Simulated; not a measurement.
# ScRu, LDA: a self-consistent calculation at fixed positions

Program: an electronic-structure code (development build), plane waves with its own PAW datasets. The cell matches entry 1523180 of the Crystallography Open Database, at 0.990 times its volume per atom.

## Input

Lengths are in Å, energies in eV and positions fractional. Keys for the starting density, mixing and convergence are left out.

```yaml
crystal:
  lattice:
    - [3.19187349, 0.0, 0.0]
    - [0.0, 3.19187349, 0.0]
    - [0.0, 0.0, 3.19187349]
  atoms:
    - { symbol: Sc, position: [0.5, 0.5, 0.5] }
    - { symbol: Ru, position: [0.0, 0.0, 0.0] }
kpoints:
  mp_grid: { grid: [6, 6, 6], shift: [0.5, 0.5, 0.5] }
magnetization:
  spin_polarized: false
scf:
  occupations: { method: gaussian, width: 0.0536 }
  lower_state_search: "off"
hamiltonian:
  pseudopotentials: { kind: paw }
  xc: lda
basis:
  ecutwfc: 420
```

## Result

- Free energy: -7848.2077 eV per cell, -3924.1039 eV per atom (its zero depends on the PAW datasets)
- Energy extrapolated to zero smearing: -7848.2025 eV per cell
- Valence electrons: 27
- k-points at the start of the run: 10
- Spin: not polarised

Electrons near each atom are the smooth valence density's integral over a sphere (radii in Å: Sc 1.40, Ru 1.40). The spheres may overlap, only waves up to 11 Å⁻¹ are summed, and the values aren't ionic charges.

| Atom | Electrons |
|---|---|
| Sc 1 | 9.91 |
| Ru 2 | 15.19 |

Long-wave Fourier components of the smooth valence density, as its integral over the cell times exp(-iG·r), in electrons:

| h k l | d, Å | Re | Im |
|---|---|---|---|
| 0 0 1 | 3.192 | 3.52 | 0.00 |
| 0 1 0 | 3.192 | 3.52 | 0.00 |
| 1 0 0 | 3.192 | 3.52 | 0.00 |
| 0 1 1 | 2.257 | 11.7 | 0.00 |
| 0 1 -1 | 2.257 | 11.7 | 0.00 |
| 1 0 1 | 2.257 | 11.7 | 0.00 |
| 1 0 -1 | 2.257 | 11.7 | 0.00 |
| 1 1 0 | 2.257 | 11.7 | 0.00 |
| 1 -1 0 | 2.257 | 11.7 | 0.00 |
| 1 1 1 | 1.843 | 1.36 | 0.00 |
| 1 1 -1 | 1.843 | 1.36 | 0.00 |
| 1 -1 1 | 1.843 | 1.36 | 0.00 |
| 1 -1 -1 | 1.843 | 1.36 | 0.00 |
| 0 0 2 | 1.596 | 6.29 | 0.00 |

This state isn't known to be the ground state.
